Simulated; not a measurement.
# Pb4As2O5Cl4, PBE: a self-consistent calculation at fixed positions

Program: an electronic-structure code (development build), plane waves with its own PAW datasets. The cell is a crystal's, with a point defect. It was generated, and needn't be a real material.

## Input

Lengths are in Å, energies in eV and positions fractional. Keys for the starting density, mixing and convergence are left out.

```yaml
crystal:
  lattice:
    - [6.285608, 0.006942, -0.006288]
    - [0.005983, 5.423493, -0.005067]
    - [-0.118853, -0.008643, 9.107251]
  atoms:
    - { symbol: Pb, position: [0.296322, 0.268166, 0.420678] }
    - { symbol: Pb, position: [0.699999, 0.758723, 0.564054] }
    - { symbol: Pb, position: [0.540822, 0.245467, 0.843035] }
    - { symbol: Pb, position: [0.468428, 0.750637, 0.158192] }
    - { symbol: As, position: [0.778225, 0.227985, 0.306278] }
    - { symbol: As, position: [0.214465, 0.736248, 0.704628] }
    - { symbol: O, position: [0.724767, 0.238956, 0.101128] }
    - { symbol: O, position: [0.276885, 0.76972, 0.882361] }
    - { symbol: O, position: [0.576425, 0.007053, 0.339369] }
    - { symbol: O, position: [0.40544, 0.997923, 0.648944] }
    - { symbol: O, position: [0.568815, 0.467021, 0.3481] }
    - { symbol: Cl, position: [0.258499, 0.232043, 0.095521] }
    - { symbol: Cl, position: [0.739689, 0.736024, 0.893078] }
    - { symbol: Cl, position: [0.882912, 0.249746, 0.663975] }
    - { symbol: Cl, position: [0.148562, 0.789048, 0.344243] }
kpoints:
  mp_grid: { grid: [3, 4, 2], shift: [0.5, 0.5, 0.5] }
magnetization:
  spin_polarized: false
scf:
  occupations: { method: fermi_dirac }
  lower_state_search: "off"
hamiltonian:
  pseudopotentials: { kind: paw }
  xc: pbe
basis:
  ecutwfc: 420
```

## Result

- Free energy: -64494.3772 eV per cell, -4299.6251 eV per atom (its zero depends on the PAW datasets)
- Energy extrapolated to zero smearing: -64494.3170 eV per cell
- Valence electrons: 144
- k-points at the start of the run: 12
- Spin: not polarised

Electrons near each atom are the smooth valence density's integral over a sphere (radii in Å: Pb 1.40, As 1.40, O 0.95, Cl 1.28). The spheres may overlap, only waves up to 11 Å⁻¹ are summed, and the values aren't ionic charges.

| Atom | Electrons |
|---|---|
| Pb 1 | 11.97 |
| Pb 2 | 11.81 |
| Pb 3 | 11.81 |
| Pb 4 | 11.90 |
| As 5 | 14.77 |
| As 6 | 14.67 |
| O 7 | 5.53 |
| O 8 | 5.66 |
| O 9 | 5.77 |
| O 10 | 5.63 |
| O 11 | 5.72 |
| Cl 12 | 6.18 |
| Cl 13 | 6.18 |
| Cl 14 | 6.21 |
| Cl 15 | 6.25 |

Long-wave Fourier components of the smooth valence density, as its integral over the cell times exp(-iG·r), in electrons:

| h k l | d, Å | Re | Im |
|---|---|---|---|
| 0 0 1 | 9.107 | -15.1 | -4.93 |
| 1 0 0 | 6.285 | -33.7 | 1.73 |
| 0 1 0 | 5.423 | 8.62 | -1.47 |
| 1 0 -1 | 5.207 | -15.2 | -7.04 |
| 1 0 1 | 5.139 | 5.12 | 5.18 |
| 0 1 -1 | 4.664 | 17.8 | -0.78 |
| 0 1 1 | 4.656 | -22.6 | 1.27 |
| 0 0 2 | 4.554 | -19.6 | 7.96 |
| 1 1 0 | 4.111 | 13.0 | -0.43 |
| 1 -1 0 | 4.102 | -20.7 | -0.97 |
| 1 1 -1 | 3.761 | 15.0 | 3.09 |
| 1 -1 -1 | 3.751 | -18.1 | 4.58 |
| 1 1 1 | 3.732 | 2.72 | -4.86 |
| 1 -1 1 | 3.729 | 6.55 | -6.10 |

This state isn't known to be the ground state.
